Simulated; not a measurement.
# Zr2Cr4, PBE with spin-orbit coupling: a self-consistent calculation at fixed positions

Program: an electronic-structure code (development build), plane waves with its own PAW datasets. The cell is strained, with displaced atoms. It was generated, and needn't be a real material.

## Input

Lengths are in Å, energies in eV and positions fractional. Keys for the starting density, mixing and convergence are left out.

```yaml
crystal:
  lattice:
    - [-0.045055, 3.569334, 3.650258]
    - [3.604734, -0.020631, 3.625835]
    - [3.599724, 3.539901, -0.015622]
  atoms:
    - { symbol: Zr, position: [0.069119, 0.022396, 0.968713] }
    - { symbol: Zr, position: [0.217805, 0.324067, 0.206118] }
    - { symbol: Cr, position: [0.65329, 0.658288, 0.612896], spin: 3, spin_axis: [0.713, 0.70115, -0.00309] }
    - { symbol: Cr, position: [0.157717, 0.623178, 0.631349], spin: -3, spin_axis: [0.713, 0.70115, -0.00309] }
    - { symbol: Cr, position: [0.600064, 0.594611, 0.143801], spin: 3, spin_axis: [0.713, 0.70115, -0.00309] }
    - { symbol: Cr, position: [0.600649, 0.1222, 0.749386], spin: -3, spin_axis: [0.713, 0.70115, -0.00309] }
kpoints:
  mp_grid: { grid: [4, 4, 4], shift: [0.5, 0.5, 0.0] }
magnetization:
  noncollinear: true
  spin_orbit: true
scf:
  occupations: { method: cold, width: 0.0227 }
hamiltonian:
  pseudopotentials: { kind: paw_fr }
  xc: pbe
basis:
  ecutwfc: 420
```

## Result

- Free energy: -21878.3777 eV per cell, -3646.3963 eV per atom (its zero depends on the PAW datasets)
- Energy extrapolated to zero smearing: -21878.3779 eV per cell
- Valence electrons: 80
- k-points at the start of the run: 64
- Spin: spinor wavefunctions
- Total spin moment of the cell: about (-0.1, -0.1, 0.0) μB

Electrons near each atom are the smooth valence density's integral over a sphere (radii in Å: Zr 1.40, Cr 1.40). The spheres may overlap, only waves up to 11 Å⁻¹ are summed, and the values aren't ionic charges. The spin moments are the program's own, under a smooth weight round each atom that overlaps its neighbours', so an atom can show some of a neighbour's spin and they needn't add up to the total.

| Atom | Electrons | Spin moment (x, y, z), μB |
|---|---|---|
| Zr 1 | 10.27 | 0.00, 0.00, 0.00 |
| Zr 2 | 10.33 | 0.00, 0.00, 0.00 |
| Cr 3 | 13.58 | -0.10, -0.05, -0.01 |
| Cr 4 | 13.72 | 0.04, 0.01, 0.01 |
| Cr 5 | 13.72 | 0.07, 0.05, 0.01 |
| Cr 6 | 13.75 | -0.14, -0.10, -0.02 |

Long-wave Fourier components of the smooth valence density, as the integral over the cell of the density times exp(-iG·r), in electrons:

| h k l | d, Å | Re | Im |
|---|---|---|---|
| 1 0 0 | 4.208 | -9.45 | 1.61 |
| 0 1 0 | 4.171 | -11.0 | 7.34 |
| 0 0 1 | 4.162 | 0.98 | 11.8 |
| 1 1 1 | 4.139 | -9.14 | -7.14 |
| 1 1 0 | 3.646 | -1.09 | -1.01 |
| 0 1 1 | 3.624 | 4.95 | -1.08 |
| 1 0 1 | 3.565 | -4.51 | -3.25 |
| 1 0 -1 | 2.584 | 5.53 | 0.53 |
| 1 -1 0 | 2.559 | 8.64 | 2.28 |
| 1 2 1 | 2.556 | 10.1 | 5.86 |
| 2 1 1 | 2.552 | 8.26 | 4.49 |
| 0 1 -1 | 2.546 | 10.6 | -15.1 |
| 1 1 2 | 2.524 | 2.36 | -8.81 |
| 2 1 0 | 2.204 | 14.9 | 5.37 |

This state isn't known to be the ground state.
